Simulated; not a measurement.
# TlBiS2, a composed functional: a self-consistent calculation at fixed positions

Program: an electronic-structure code (development build), plane waves with its own PAW datasets. The cell is a known structure type with other elements put in, at an estimated volume, with no exact symmetry. It was generated, and needn't be a real material.

## Input

Lengths are in Å, energies in eV and positions fractional. Keys for the starting density, mixing and convergence are left out.

```yaml
crystal:
  lattice:
    - [2.10646535, 3.48928268, -0.04521587]
    - [-1.99582984, 3.42540655, -0.0756023]
    - [0.01710151, -2.42881209, 7.14980505]
  atoms:
    - { symbol: Tl, position: [0.491855, 0.50067, 0.493068] }
    - { symbol: Bi, position: [0.017082, 0.012961, 0.009709] }
    - { symbol: S, position: [0.261557, 0.271236, 0.777671] }
    - { symbol: S, position: [0.724512, 0.752794, 0.197887] }
kpoints:
  mp_grid: { grid: [5, 5, 3], shift: [0.5, 0.5, 0.0] }
magnetization:
  spin_polarized: false
scf:
  occupations: { method: fermi_dirac }
  lower_state_search: "off"
hamiltonian:
  pseudopotentials: { kind: paw }
  xc: { exchange: { rpbe: 0.57, slater: 0.43 }, correlation: pbe }
basis:
  ecutwfc: 420
```

## Result

- Free energy: -25280.1571 eV per cell, -6320.0393 eV per atom (its zero depends on the PAW datasets)
- Energy extrapolated to zero smearing: -25280.1552 eV per cell
- Valence electrons: 40
- k-points at the start of the run: 38
- Spin: not polarised

Electrons near each atom are the smooth valence density's integral over a sphere (radii in Å: Tl 1.40, Bi 1.40, S 1.32). The spheres may overlap, only waves up to 11 Å⁻¹ are summed, and the values aren't ionic charges.

| Atom | Electrons |
|---|---|
| Tl 1 | 11.18 |
| Bi 2 | 12.70 |
| S 3 | 5.21 |
| S 4 | 5.31 |

Long-wave Fourier components of the smooth valence density, as its integral over the cell times exp(-iG·r), in electrons:

| h k l | d, Å | Re | Im |
|---|---|---|---|
| 0 0 1 | 7.106 | 4.21 | -1.05 |
| 0 0 2 | 3.553 | 11.3 | -1.28 |
| 1 0 0 | 3.525 | 0.23 | -1.40 |
| 1 1 -1 | 3.429 | 0.45 | -1.11 |
| 0 1 0 | 3.415 | 0.62 | -0.65 |
| 1 0 -1 | 3.395 | 10.3 | -0.15 |
| 0 1 -1 | 3.337 | 10.3 | 0.37 |
| 1 1 0 | 3.253 | 9.96 | -1.05 |
| 1 0 1 | 2.964 | 19.2 | -0.04 |
| 1 1 -2 | 2.946 | 19.2 | -1.69 |
| 0 1 1 | 2.872 | 18.6 | -0.79 |
| 1 0 -2 | 2.746 | -0.80 | 0.51 |
| 0 1 -2 | 2.737 | -0.96 | 1.29 |
| 1 1 1 | 2.639 | -1.03 | -2.29 |

This state isn't known to be the ground state.
